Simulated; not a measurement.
# CaI2, PBE: a self-consistent calculation at fixed positions

Program: an electronic-structure code (development build), plane waves with its own PAW datasets. The cell is a slab in vacuum. It was generated, and needn't be a real material.

## Input

Lengths are in Å, energies in eV and positions fractional. Keys for the starting density, mixing and convergence are left out.

```yaml
crystal:
  lattice:
    - [4.367495, 0.0, 0.0]
    - [2.374665, -3.8084, 0.0]
    - [0.0, 0.0, 22.52205442]
  atoms:
    - { symbol: Ca, position: [0.010302, 0.022085, 0.37740784] }
    - { symbol: I, position: [0.281767, 0.459534, 0.45253302] }
    - { symbol: I, position: [0.644574, 0.738689, 0.62259216] }
kpoints:
  mp_grid: { grid: [5, 5, 1], shift: [0.0, 0.5, 0.0] }
magnetization:
  spin_polarized: false
scf:
  occupations: { method: fermi_dirac }
  lower_state_search: "off"
hamiltonian:
  pseudopotentials: { kind: paw }
  xc: pbe
efield:
  axis: 3
  dipole_correction: true
  amplitude: -0.179
basis:
  ecutwfc: 420
```

## Result

- Free energy: -16843.5125 eV per cell, -5614.5042 eV per atom (its zero depends on the PAW datasets)
- Energy extrapolated to zero smearing: -16843.4340 eV per cell
- Valence electrons: 44
- k-points at the start of the run: 13
- Spin: not polarised

Electrons near each atom are the smooth valence density's integral over a sphere (radii in Å: Ca 1.40, I 1.40). The spheres may overlap, only waves up to 11 Å⁻¹ are summed, and the values aren't ionic charges.

| Atom | Electrons |
|---|---|
| Ca 1 | 8.39 |
| I 2 | 15.15 |
| I 3 | 14.90 |

Long-wave Fourier components of the smooth valence density, as its integral over the cell times exp(-iG·r), in electrons:

| h k l | d, Å | Re | Im |
|---|---|---|---|
| 0 0 1 | 22.522 | -35.2 | 0.03 |
| 0 0 2 | 11.261 | 14.2 | 2.11 |
| 0 0 3 | 7.507 | 6.61 | -7.02 |
| 0 0 4 | 5.630 | -17.0 | 13.0 |
| 0 0 5 | 4.504 | 14.6 | -16.9 |
| 1 1 0 | 3.870 | -3.22 | 2.74 |
| 1 1 1 | 3.814 | 10.7 | -15.3 |
| 1 1 -1 | 3.814 | -5.85 | 5.65 |
| 0 1 0 | 3.808 | -6.08 | 8.11 |
| 0 1 1 | 3.755 | -2.71 | -6.66 |
| 0 1 -1 | 3.755 | 16.8 | -3.45 |
| 0 0 6 | 3.754 | -4.58 | 16.8 |
| 1 0 0 | 3.706 | -3.22 | -2.73 |
| 1 1 2 | 3.660 | -13.8 | 24.0 |

This state isn't known to be the ground state.
